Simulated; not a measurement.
# Au5Eu, PBE: a self-consistent calculation at fixed positions

Program: an electronic-structure code (development build), plane waves with its own PAW datasets. The cell is strained, with displaced atoms. It was generated, and needn't be a real material.

## Input

Lengths are in Å, energies in eV and positions fractional. Keys for the starting density, mixing and convergence are left out.

```yaml
crystal:
  lattice:
    - [5.701867, -0.02608, 0.124758]
    - [-2.873519, 4.89747, -0.062068]
    - [0.102361, 0.000295, 4.720593]
  atoms:
    - { symbol: Au, position: [0.335305, 0.672033, 0.008248] }
    - { symbol: Au, position: [0.672814, 0.335732, 0.001633] }
    - { symbol: Eu, position: [0.01338, 0.979974, 0.018617] }
    - { symbol: Au, position: [0.529588, 0.015705, 0.48505] }
    - { symbol: Au, position: [0.504625, 0.512294, 0.498174] }
    - { symbol: Au, position: [0.988116, 0.519161, 0.468828] }
kpoints:
  mp_grid: { grid: [4, 4, 4], shift: [0.0, 0.0, 0.5] }
magnetization:
  spin_polarized: false
scf:
  occupations: { method: fermi_dirac }
  lower_state_search: "off"
hamiltonian:
  pseudopotentials: { kind: paw }
  xc: pbe
basis:
  ecutwfc: 420
```

## Result

- Free energy: -74508.6424 eV per cell, -12418.1071 eV per atom (its zero depends on the PAW datasets)
- Energy extrapolated to zero smearing: -74508.1456 eV per cell
- Valence electrons: 112
- k-points at the start of the run: 32
- Spin: not polarised

Electrons near each atom are the smooth valence density's integral over a sphere (radii in Å: Au 1.40, Eu 1.40). The spheres may overlap, only waves up to 11 Å⁻¹ are summed, and the values aren't ionic charges.

| Atom | Electrons |
|---|---|
| Au 1 | 17.83 |
| Au 2 | 17.85 |
| Eu 3 | 14.62 |
| Au 4 | 17.85 |
| Au 5 | 17.82 |
| Au 6 | 17.88 |

Long-wave Fourier components of the smooth valence density, as the integral over the cell of the density times exp(-iG·r), in electrons:

| h k l | d, Å | Re | Im |
|---|---|---|---|
| 1 -1 0 | 4.941 | -18.8 | -3.67 |
| 1 0 0 | 4.902 | -17.7 | 3.81 |
| 0 1 0 | 4.884 | -18.0 | 3.61 |
| 0 0 1 | 4.717 | -2.20 | -7.10 |
| 1 -1 1 | 3.478 | 9.21 | 1.24 |
| 1 0 1 | 3.465 | 10.8 | -6.37 |
| 0 1 1 | 3.394 | 11.2 | 0.95 |
| 0 1 -1 | 3.392 | 9.57 | -0.21 |
| 1 -1 -1 | 3.350 | 9.33 | -4.19 |
| 1 0 -1 | 3.337 | 10.8 | -2.22 |
| 2 -1 0 | 2.849 | 19.8 | -9.43 |
| 1 -2 0 | 2.838 | 19.1 | -0.56 |
| 1 1 0 | 2.816 | 20.4 | 1.74 |
| 2 -1 1 | 2.487 | 35.3 | 2.03 |

This state isn't known to be the ground state. Spin polarisation was switched off, and a magnetic state may lie much lower.
